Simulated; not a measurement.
# NiCa7F16, PBE: a self-consistent calculation at fixed positions

Program: an electronic-structure code (development build), plane waves with its own PAW datasets. The cell is a crystal's, with a point defect. It was generated, and needn't be a real material.

## Input

Lengths are in Å, energies in eV and positions fractional. Keys for the starting density, mixing and convergence are left out.

```yaml
crystal:
  lattice:
    - [0.0, 5.48795336, 5.48795336]
    - [5.48795336, 0.0, 5.48795336]
    - [5.48795336, 5.48795336, 0.0]
  atoms:
    - { symbol: Ni, position: [0.0, 0.0, 0.0] }
    - { symbol: Ca, position: [0.0, 0.0, 0.5] }
    - { symbol: Ca, position: [0.0, 0.5, 0.0] }
    - { symbol: Ca, position: [0.0, 0.5, 0.5] }
    - { symbol: Ca, position: [0.5, 0.0, 0.0] }
    - { symbol: Ca, position: [0.5, 0.0, 0.5] }
    - { symbol: Ca, position: [0.5, 0.5, 0.0] }
    - { symbol: Ca, position: [0.5, 0.5, 0.5] }
    - { symbol: F, position: [0.129504849, 0.129504849, 0.129504849] }
    - { symbol: F, position: [0.129504849, 0.129504849, 0.611485454] }
    - { symbol: F, position: [0.129504849, 0.611485454, 0.129504849] }
    - { symbol: F, position: [0.125, 0.625, 0.625] }
    - { symbol: F, position: [0.611485454, 0.129504849, 0.129504849] }
    - { symbol: F, position: [0.625, 0.125, 0.625] }
    - { symbol: F, position: [0.625, 0.625, 0.125] }
    - { symbol: F, position: [0.625, 0.625, 0.625] }
    - { symbol: F, position: [0.375, 0.375, 0.375] }
    - { symbol: F, position: [0.375, 0.375, 0.875] }
    - { symbol: F, position: [0.375, 0.875, 0.375] }
    - { symbol: F, position: [0.388514546, 0.870495151, 0.870495151] }
    - { symbol: F, position: [0.875, 0.375, 0.375] }
    - { symbol: F, position: [0.870495151, 0.388514546, 0.870495151] }
    - { symbol: F, position: [0.870495151, 0.870495151, 0.388514546] }
    - { symbol: F, position: [0.870495151, 0.870495151, 0.870495151] }
kpoints:
  mp_grid: { grid: [3, 3, 3], shift: [0.0, 0.0, 0.0] }
magnetization:
  spin_polarized: true
  initial_magnetization: 2.0
scf:
  occupations: { method: fermi_dirac }
hamiltonian:
  pseudopotentials: { kind: paw }
  xc: pbe
basis:
  ecutwfc: 420
```

## Result

- Free energy: -31532.5255 eV per cell, -1313.8552 eV per atom (its zero depends on the PAW datasets)
- Energy extrapolated to zero smearing: -31532.5092 eV per cell
- Valence electrons: 200
- k-points at the start of the run: 14 (the crystal's symmetry wasn't imposed)
- Spin: collinear
- Total spin moment of the cell: about 2.0 μB

Electrons near each atom are the smooth valence density's integral over a sphere (radii in Å: Ni 1.38, Ca 1.40, F 0.96). The spheres may overlap, only waves up to 11 Å⁻¹ are summed, and the values aren't ionic charges. The spin moments are the program's own, from other spheres that don't overlap.

| Atom | Electrons | Spin moment, μB |
|---|---|---|
| Ni 1 | 16.43 | 1.72 |
| Ca 2 | 8.52 | 0.00 |
| Ca 3 | 8.52 | 0.00 |
| Ca 4 | 8.52 | 0.00 |
| Ca 5 | 8.52 | 0.00 |
| Ca 6 | 8.52 | 0.00 |
| Ca 7 | 8.52 | 0.00 |
| Ca 8 | 8.52 | 0.00 |
| F 9 | 6.71 | 0.00 |
| F 10 | 6.70 | 0.04 |
| F 11 | 6.70 | 0.04 |
| F 12 | 6.74 | 0.00 |
| F 13 | 6.70 | 0.04 |
| F 14 | 6.74 | 0.00 |
| F 15 | 6.74 | 0.00 |
| F 16 | 6.74 | 0.00 |
| F 17 | 6.74 | 0.00 |
| F 18 | 6.74 | 0.00 |
| F 19 | 6.74 | 0.00 |
| F 20 | 6.70 | 0.04 |
| F 21 | 6.74 | 0.00 |
| F 22 | 6.70 | 0.04 |
| F 23 | 6.70 | 0.04 |
| F 24 | 6.71 | 0.00 |

Long-wave Fourier components of the smooth valence density, as its integral over the cell times exp(-iG·r), in electrons:

| h k l | d, Å | Re | Im |
|---|---|---|---|
| 0 0 1 | 6.337 | 6.44 | 0.00 |
| 0 1 0 | 6.337 | 6.44 | 0.00 |
| 1 0 0 | 6.337 | 6.44 | 0.00 |
| 1 1 1 | 6.337 | 6.39 | 0.00 |
| 0 1 1 | 5.488 | 5.06 | 0.00 |
| 1 0 1 | 5.488 | 5.06 | 0.00 |
| 1 1 0 | 5.488 | 5.06 | 0.00 |
| 1 2 1 | 3.881 | 8.05 | 0.00 |
| 2 1 1 | 3.881 | 8.05 | 0.00 |
| 0 1 -1 | 3.881 | 8.11 | 0.00 |
| 1 0 -1 | 3.881 | 8.11 | 0.00 |
| 1 1 2 | 3.881 | 8.05 | 0.00 |
| 1 -1 0 | 3.881 | 8.11 | 0.00 |
| 0 1 2 | 3.309 | 7.52 | 0.00 |

This state isn't known to be the ground state.
